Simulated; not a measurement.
# O3C2NH5, r2SCAN: a self-consistent calculation at fixed positions

Program: an electronic-structure code (development build), plane waves with its own PAW datasets. The system is an isolated atom, molecule or cluster in a periodic box.

## Input

Lengths are in Å, energies in eV and positions fractional. Keys for the starting density, mixing and convergence are left out.

```yaml
crystal:
  lattice:
    - [12.788402, 0.0, 0.0]
    - [0.0, 13.497579, 0.0]
    - [0.0, 0.0, 14.798589]
  atoms:
    - { symbol: O, position: [0.504492514, 0.602140777, 0.538693639] }
    - { symbol: O, position: [0.580077638, 0.568246284, 0.462617815] }
    - { symbol: C, position: [0.510693, 0.511114716, 0.401947461] }
    - { symbol: O, position: [0.448359949, 0.460091688, 0.447631513] }
    - { symbol: "N", position: [0.482500339, 0.423663994, 0.531806013] }
    - { symbol: C, position: [0.493307631, 0.516256811, 0.587747115] }
    - { symbol: H, position: [0.575353302, 0.46010081, 0.376731799] }
    - { symbol: H, position: [0.485957894, 0.558868333, 0.362881636] }
    - { symbol: H, position: [0.42023818, 0.397859223, 0.559739171] }
    - { symbol: H, position: [0.419922362, 0.52496671, 0.629750916] }
    - { symbol: H, position: [0.55177907, 0.510760436, 0.637118364] }
kpoints:
  mp_grid: { grid: [1, 1, 1], shift: [0.0, 0.0, 0.0] }
magnetization:
  spin_polarized: false
scf:
  occupations: { method: fermi_dirac }
  lower_state_search: "off"
hamiltonian:
  pseudopotentials: { kind: paw }
  xc: r2scan
basis:
  ecutwfc: 500
```

## Result

- Free energy: -2664.8730 eV per cell, -242.2612 eV per atom (its zero depends on the PAW datasets)
- Energy extrapolated to zero smearing: -2664.8730 eV per cell
- Valence electrons: 36
- k-points at the start of the run: 1
- Spin: not polarised

Electrons near each atom are the smooth valence density's integral over a sphere (radii in Å: O 0.95, C 1.06, N 1.02, H 0.66). The spheres may overlap, only waves up to 11 Å⁻¹ are summed, and the values aren't ionic charges.

| Atom | Electrons |
|---|---|
| O 1 | 5.80 |
| O 2 | 5.70 |
| C 3 | 5.50 |
| O 4 | 6.21 |
| N 5 | 5.52 |
| C 6 | 4.94 |
| H 7 | 0.85 |
| H 8 | 1.14 |
| H 9 | 1.09 |
| H 10 | 0.85 |
| H 11 | 0.95 |

Long-wave Fourier components of the smooth valence density, as its integral over the cell times exp(-iG·r), in electrons:

| h k l | d, Å | Re | Im |
|---|---|---|---|
| 0 0 1 | 14.799 | -32.1 | -0.77 |
| 0 1 0 | 13.498 | -32.4 | 2.76 |
| 1 0 0 | 12.788 | -33.6 | 0.57 |
| 0 1 1 | 9.973 | 28.5 | -1.51 |
| 0 1 -1 | 9.973 | 29.0 | -3.48 |
| 1 0 1 | 9.676 | 30.8 | 0.02 |
| 1 0 -1 | 9.676 | 29.2 | -1.09 |
| 1 1 0 | 9.283 | 28.2 | -2.98 |
| 1 -1 0 | 9.283 | 32.3 | 2.10 |
| 1 1 1 | 7.864 | -25.3 | 2.16 |
| 1 1 -1 | 7.864 | -24.4 | 3.21 |
| 1 -1 1 | 7.864 | -29.8 | -2.92 |
| 1 -1 -1 | 7.864 | -27.8 | -0.84 |
| 0 0 2 | 7.399 | 22.3 | 1.23 |

This state isn't known to be the ground state.
